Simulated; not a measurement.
# Ce2SiMoOs2, a composed functional: a self-consistent calculation at fixed positions

Program: an electronic-structure code (development build), plane waves with its own PAW datasets. The cell is a crystal's, with a point defect. It was generated, and needn't be a real material.

## Input

Lengths are in Å, energies in eV and positions fractional. Keys for the starting density, mixing and convergence are left out.

```yaml
crystal:
  lattice:
    - [4.070671, 0.02399, 0.014887]
    - [0.02399, 4.296421, 0.080081]
    - [0.024853, 0.133687, 7.042315]
  atoms:
    - { symbol: Ce, position: [0.263344, 0.251324, 0.684553] }
    - { symbol: Ce, position: [0.724025, 0.759826, 0.336009] }
    - { symbol: Si, position: [0.260259, 0.244093, 0.188645] }
    - { symbol: Mo, position: [0.745605, 0.750535, 0.832403] }
    - { symbol: Os, position: [0.794361, 0.237969, 0.986512] }
    - { symbol: Os, position: [0.262343, 0.760664, 0.012292] }
kpoints:
  mp_grid: { grid: [5, 4, 3], shift: [0.0, 0.5, 0.5] }
magnetization:
  spin_polarized: false
scf:
  occupations: { method: fermi_dirac }
  lower_state_search: standard
hamiltonian:
  pseudopotentials: { kind: paw }
  xc: { exchange: r2scan, correlation: pbe }
basis:
  ecutwfc: 500
```

## Result

- Free energy: -41575.0282 eV per cell, -6929.1714 eV per atom (its zero depends on the PAW datasets)
- Energy extrapolated to zero smearing: -41574.8502 eV per cell
- Valence electrons: 74
- k-points at the start of the run: 30
- Spin: not polarised

Electrons near each atom are the smooth valence density's integral over a sphere (radii in Å: Ce 1.40, Si 1.40, Mo 1.40, Os 1.40). The spheres may overlap, only waves up to 11 Å⁻¹ are summed, and the values aren't ionic charges.

| Atom | Electrons |
|---|---|
| Ce 1 | 9.44 |
| Ce 2 | 9.33 |
| Si 3 | 3.84 |
| Mo 4 | 13.31 |
| Os 5 | 15.33 |
| Os 6 | 15.32 |

Long-wave Fourier components of the smooth valence density, as its integral over the cell times exp(-iG·r), in electrons:

| h k l | d, Å | Re | Im |
|---|---|---|---|
| 0 0 1 | 7.038 | 27.0 | 8.56 |
| 0 1 0 | 4.294 | 2.26 | 8.08 |
| 1 0 0 | 4.070 | 0.18 | 7.44 |
| 0 1 1 | 3.728 | 4.39 | 2.85 |
| 0 1 -1 | 3.606 | -1.41 | 3.61 |
| 1 0 1 | 3.534 | 1.81 | 3.40 |
| 0 0 2 | 3.519 | 8.12 | 7.56 |
| 1 0 -1 | 3.513 | 3.45 | 2.24 |
| 1 1 0 | 2.971 | 0.30 | -3.39 |
| 1 -1 0 | 2.938 | -0.20 | 4.03 |
| 0 1 2 | 2.773 | -9.05 | -1.79 |
| 1 1 1 | 2.768 | 15.7 | -8.43 |
| 1 -1 -1 | 2.731 | -16.0 | -2.77 |
| 1 1 -1 | 2.707 | 16.1 | 2.49 |

This state isn't known to be the ground state.
